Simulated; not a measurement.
# PtTi, r2SCAN: a self-consistent calculation at fixed positions

Program: an electronic-structure code (development build), plane waves with its own PAW datasets. The cell is a known structure type with other elements put in, then strained and with its atoms displaced. It was generated, and needn't be a real material.

## Input

Lengths are in Å, energies in eV and positions fractional. Keys for the starting density, mixing and convergence are left out.

```yaml
crystal:
  lattice:
    - [3.235444, -0.084338, -0.005854]
    - [-0.084338, 3.201364, -0.019523]
    - [-0.005854, -0.019523, 3.294555]
  atoms:
    - { symbol: Pt, position: [0.00439, 0.999695, 0.003225] }
    - { symbol: Ti, position: [0.486652, 0.508855, 0.484358] }
kpoints:
  mp_grid: { grid: [6, 6, 6], shift: [0.0, 0.0, 0.5] }
magnetization:
  spin_polarized: false
scf:
  occupations: { method: fermi_dirac, width: 0.0951 }
  lower_state_search: "off"
hamiltonian:
  pseudopotentials: { kind: paw }
  xc: r2scan
basis:
  ecutwfc: 500
```

## Result

- Free energy: -15042.7789 eV per cell, -7521.3894 eV per atom (its zero depends on the PAW datasets)
- Energy extrapolated to zero smearing: -15042.7361 eV per cell
- Valence electrons: 30
- k-points at the start of the run: 108
- Spin: not polarised

Electrons near each atom are the smooth valence density's integral over a sphere (radii in Å: Pt 1.40, Ti 1.40). The spheres may overlap, only waves up to 11 Å⁻¹ are summed, and the values aren't ionic charges.

| Atom | Electrons |
|---|---|
| Pt 1 | 17.05 |
| Ti 2 | 10.76 |

Long-wave Fourier components of the smooth valence density, as the integral over the cell of the density times exp(-iG·r), in electrons:

| h k l | d, Å | Re | Im |
|---|---|---|---|
| 0 0 1 | 3.294 | 4.09 | -1.02 |
| 1 0 0 | 3.232 | 4.02 | -0.98 |
| 0 1 0 | 3.198 | 3.97 | 0.45 |
| 1 -1 0 | 2.335 | 13.8 | 0.55 |
| 1 0 -1 | 2.312 | 13.6 | -0.14 |
| 0 1 -1 | 2.309 | 13.5 | -0.69 |
| 1 0 1 | 2.303 | 13.5 | 0.64 |
| 0 1 1 | 2.281 | 13.4 | 0.09 |
| 1 1 0 | 2.216 | 12.9 | -0.04 |
| 1 -1 1 | 1.911 | 1.39 | -1.35 |
| 1 -1 -1 | 1.900 | 1.25 | -0.23 |
| 1 1 -1 | 1.848 | 1.11 | 0.27 |
| 1 1 1 | 1.829 | 1.07 | -0.78 |
| 0 0 2 | 1.647 | 7.76 | 0.52 |

This state isn't known to be the ground state.
